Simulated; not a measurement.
# Na4O8Co2Os2, RPBE: a self-consistent calculation at fixed positions

Program: an electronic-structure code (development build), plane waves with its own PAW datasets. The cell is a known structure type with other elements put in, at an estimated volume. It was generated, and needn't be a real material.

## Input

Lengths are in Å, energies in eV and positions fractional. Keys for the starting density, mixing and convergence are left out.

```yaml
crystal:
  lattice:
    - [5.255587, 0.0, 0.0]
    - [-0.001007, 7.080584, 0.0]
    - [0.0, 0.0, 5.529964]
  atoms:
    - { symbol: Na, position: [0.4842, 0.2504, 0.3212] }
    - { symbol: Na, position: [0.9842, 0.7504, 0.6788] }
    - { symbol: O, position: [0.9246, 0.2229, 0.3818] }
    - { symbol: O, position: [0.4246, 0.7229, 0.6182] }
    - { symbol: O, position: [0.4215, 0.5471, 0.1547] }
    - { symbol: O, position: [0.9215, 0.0471, 0.8453] }
    - { symbol: O, position: [0.3664, 0.9518, 0.2047] }
    - { symbol: O, position: [0.8664, 0.4518, 0.7953] }
    - { symbol: Na, position: [0.9967, 0.4862, 0.1804] }
    - { symbol: Na, position: [0.4967, 0.9862, 0.8196] }
    - { symbol: Co, position: [0.0, 0.0, 0.1855] }
    - { symbol: Co, position: [0.5, 0.5, 0.8145] }
    - { symbol: O, position: [0.8346, 0.7733, 0.2925] }
    - { symbol: O, position: [0.3346, 0.2733, 0.7075] }
    - { symbol: Os, position: [0.0061, 0.2451, 0.6845] }
    - { symbol: Os, position: [0.5061, 0.7451, 0.3155] }
kpoints:
  mp_grid: { grid: [4, 3, 3], shift: [0.5, 0.5, 0.5] }
magnetization:
  spin_polarized: false
scf:
  occupations: { method: fermi_dirac }
  lower_state_search: "off"
hamiltonian:
  pseudopotentials: { kind: paw }
  xc: rpbe
basis:
  ecutwfc: 420
```

## Result

- Free energy: -43557.7919 eV per cell, -2722.3620 eV per atom (its zero depends on the PAW datasets)
- Energy extrapolated to zero smearing: -43557.6280 eV per cell
- Valence electrons: 150
- k-points at the start of the run: 12
- Spin: not polarised

Electrons near each atom are the smooth valence density's integral over a sphere (radii in Å: Na 1.40, O 0.95, Co 1.39, Os 1.40). The spheres may overlap, only waves up to 11 Å⁻¹ are summed, and the values aren't ionic charges.

| Atom | Electrons |
|---|---|
| Na 1 | 8.45 |
| Na 2 | 8.45 |
| O 3 | 5.88 |
| O 4 | 5.88 |
| O 5 | 5.89 |
| O 6 | 5.89 |
| O 7 | 5.85 |
| O 8 | 5.85 |
| Na 9 | 8.53 |
| Na 10 | 8.53 |
| Co 11 | 17.15 |
| Co 12 | 17.15 |
| O 13 | 5.87 |
| O 14 | 5.87 |
| Os 15 | 17.05 |
| Os 16 | 17.05 |

Long-wave Fourier components of the smooth valence density, as its integral over the cell times exp(-iG·r), in electrons:

| h k l | d, Å | Re | Im |
|---|---|---|---|
| 0 0 1 | 5.530 | -0.20 | 0.00 |
| 0 1 1 | 4.358 | 15.4 | -16.5 |
| 0 1 -1 | 4.358 | -15.4 | 16.5 |
| 1 -1 0 | 4.220 | 22.0 | 17.2 |
| 1 1 0 | 4.220 | 16.4 | -19.1 |
| 1 0 1 | 3.810 | 0.10 | -3.07 |
| 1 0 -1 | 3.810 | -0.10 | 3.07 |
| 0 2 0 | 3.540 | 3.97 | 0.91 |
| 1 -1 1 | 3.355 | 4.59 | -4.79 |
| 1 -1 -1 | 3.355 | 4.59 | -4.79 |
| 1 1 1 | 3.355 | 7.10 | 3.95 |
| 1 1 -1 | 3.355 | 7.10 | 3.95 |
| 0 2 1 | 2.982 | 43.2 | 1.51 |
| 0 2 -1 | 2.982 | 43.2 | 1.51 |

This state isn't known to be the ground state.
